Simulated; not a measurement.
# Cd2Pd2S4Cs2, PBE: a self-consistent calculation at fixed positions

Program: an electronic-structure code (development build), plane waves with its own PAW datasets. The cell is disordered. It was generated, and needn't be a real material.

## Input

Lengths are in Å, energies in eV and positions fractional. Keys for the starting density, mixing and convergence are left out.

```yaml
crystal:
  lattice:
    - [6.844819, 0.514596, -1.673224]
    - [-0.151357, 6.560941, -0.263123]
    - [0.377952, 0.453602, 6.55141]
  atoms:
    - { symbol: Cd, position: [0.030512, 0.900853, 0.178673] }
    - { symbol: Cd, position: [0.675283, 0.778215, 0.616746] }
    - { symbol: Pd, position: [0.776163, 0.14082, 0.848512] }
    - { symbol: Pd, position: [0.368791, 0.497113, 0.650164] }
    - { symbol: S, position: [0.062623, 0.746695, 0.806049] }
    - { symbol: S, position: [0.427913, 0.319469, 0.302684] }
    - { symbol: S, position: [0.333571, 0.072988, 0.644779] }
    - { symbol: S, position: [0.201654, 0.276451, 0.918684] }
    - { symbol: Cs, position: [0.910215, 0.362594, 0.403066] }
    - { symbol: Cs, position: [0.501, 0.799717, 0.083056] }
kpoints:
  mp_grid: { grid: [3, 3, 3], shift: [0.5, 0.0, 0.0] }
magnetization:
  spin_polarized: false
scf:
  occupations: { method: fermi_dirac }
  lower_state_search: "off"
hamiltonian:
  pseudopotentials: { kind: paw }
  xc: pbe
basis:
  ecutwfc: 420
```

## Result

- Free energy: -45402.7266 eV per cell, -4540.2727 eV per atom (its zero depends on the PAW datasets)
- Energy extrapolated to zero smearing: -45402.6223 eV per cell
- Valence electrons: 118
- k-points at the start of the run: 14
- Spin: not polarised

Electrons near each atom are the smooth valence density's integral over a sphere (radii in Å: Cd 1.40, Pd 1.40, S 1.32, Cs 1.40). The spheres may overlap, only waves up to 11 Å⁻¹ are summed, and the values aren't ionic charges.

| Atom | Electrons |
|---|---|
| Cd 1 | 18.61 |
| Cd 2 | 18.61 |
| Pd 3 | 16.96 |
| Pd 4 | 16.96 |
| S 5 | 5.05 |
| S 6 | 5.01 |
| S 7 | 4.95 |
| S 8 | 4.96 |
| Cs 9 | 6.70 |
| Cs 10 | 6.71 |

Long-wave Fourier components of the smooth valence density, as its integral over the cell times exp(-iG·r), in electrons:

| h k l | d, Å | Re | Im |
|---|---|---|---|
| 1 0 0 | 6.941 | -0.81 | 7.14 |
| 0 1 0 | 6.551 | 11.1 | 10.0 |
| 0 0 1 | 6.471 | -4.00 | 21.4 |
| 1 0 -1 | 5.217 | 26.5 | 18.7 |
| 1 1 0 | 4.929 | 13.4 | 15.6 |
| 0 1 1 | 4.696 | 23.2 | -15.4 |
| 1 -1 0 | 4.615 | 23.3 | 17.6 |
| 0 1 -1 | 4.517 | 16.3 | 2.61 |
| 1 0 1 | 4.363 | 6.77 | -20.0 |
| 1 1 -1 | 4.118 | 25.5 | 12.5 |
| 1 -1 -1 | 4.045 | 15.5 | -5.04 |
| 1 1 1 | 3.750 | 9.56 | -2.32 |
| 1 -1 1 | 3.523 | -37.2 | -6.55 |
| 2 0 0 | 3.470 | -2.45 | 4.27 |

This state isn't known to be the ground state.
